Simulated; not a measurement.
# Ba4Cd4As6, r2SCAN: a self-consistent calculation at fixed positions

Program: an electronic-structure code (development build), plane waves with its own PAW datasets. The cell is a slab in vacuum. It was generated, and needn't be a real material.

## Input

Lengths are in Å, energies in eV and positions fractional. Keys for the starting density, mixing and convergence are left out.

```yaml
crystal:
  lattice:
    - [4.645089, 0.0, 0.0]
    - [-2.70002, 9.996058, 0.0]
    - [0.0, 0.0, 23.64022742]
  atoms:
    - { symbol: Ba, position: [0.033759, 0.654049, 0.49773761] }
    - { symbol: Ba, position: [0.292394, 0.314614, 0.58705486] }
    - { symbol: Ba, position: [0.185713, 0.055277, 0.46203211] }
    - { symbol: Ba, position: [0.116439, 0.934864, 0.64044339] }
    - { symbol: Cd, position: [0.830192, 0.318563, 0.460126] }
    - { symbol: Cd, position: [0.586356, 0.734662, 0.61882097] }
    - { symbol: Cd, position: [0.389318, 0.395074, 0.35955661] }
    - { symbol: Cd, position: [0.520838, 0.664027, 0.38681647] }
    - { symbol: As, position: [0.653868, 0.116506, 0.56725936] }
    - { symbol: As, position: [0.57451, 0.856888, 0.54336276] }
    - { symbol: As, position: [0.151154, 0.786379, 0.37133772] }
    - { symbol: As, position: [0.819815, 0.180564, 0.37406421] }
    - { symbol: As, position: [0.930815, 0.536274, 0.62706783] }
    - { symbol: As, position: [0.387282, 0.449342, 0.47159294] }
kpoints:
  mp_grid: { grid: [4, 2, 1], shift: [0.0, 0.0, 0.0] }
magnetization:
  spin_polarized: false
scf:
  occupations: { method: fermi_dirac }
  lower_state_search: "off"
hamiltonian:
  pseudopotentials: { kind: paw }
  xc: r2scan
efield:
  axis: 3
  dipole_correction: true
basis:
  ecutwfc: 500
```

## Result

- Free energy: -86121.6567 eV per cell, -6151.5469 eV per atom (its zero depends on the PAW datasets)
- Energy extrapolated to zero smearing: -86121.5513 eV per cell
- Valence electrons: 210
- k-points at the start of the run: 6
- Spin: not polarised

Electrons near each atom are the smooth valence density's integral over a sphere (radii in Å: Ba 1.40, Cd 1.40, As 1.40). The spheres may overlap, only waves up to 11 Å⁻¹ are summed, and the values aren't ionic charges.

| Atom | Electrons |
|---|---|
| Ba 1 | 7.45 |
| Ba 2 | 7.42 |
| Ba 3 | 7.37 |
| Ba 4 | 7.42 |
| Cd 5 | 18.89 |
| Cd 6 | 19.03 |
| Cd 7 | 18.58 |
| Cd 8 | 18.81 |
| As 9 | 14.08 |
| As 10 | 14.36 |
| As 11 | 13.95 |
| As 12 | 13.93 |
| As 13 | 13.87 |
| As 14 | 14.22 |

Long-wave Fourier components of the smooth valence density, as its integral over the cell times exp(-iG·r), in electrons:

| h k l | d, Å | Re | Im |
|---|---|---|---|
| 0 0 1 | 23.640 | -169 | -12.8 |
| 0 0 2 | 11.820 | 72.0 | 16.6 |
| 0 1 0 | 9.996 | -25.8 | 7.53 |
| 0 1 1 | 9.207 | 3.27 | 11.0 |
| 0 1 -1 | 9.207 | 35.3 | -15.5 |
| 0 0 3 | 7.880 | 22.9 | -9.05 |
| 0 1 2 | 7.633 | 18.0 | -31.1 |
| 0 1 -2 | 7.633 | -26.2 | 10.7 |
| 0 1 3 | 6.188 | -25.8 | 43.9 |
| 0 1 -3 | 6.188 | 7.27 | 0.10 |
| 0 0 4 | 5.910 | -66.5 | -3.59 |
| 0 1 4 | 5.087 | 18.6 | -45.6 |
| 0 1 -4 | 5.087 | 5.01 | -5.29 |
| 0 2 0 | 4.998 | -28.5 | 7.62 |

This state isn't known to be the ground state.
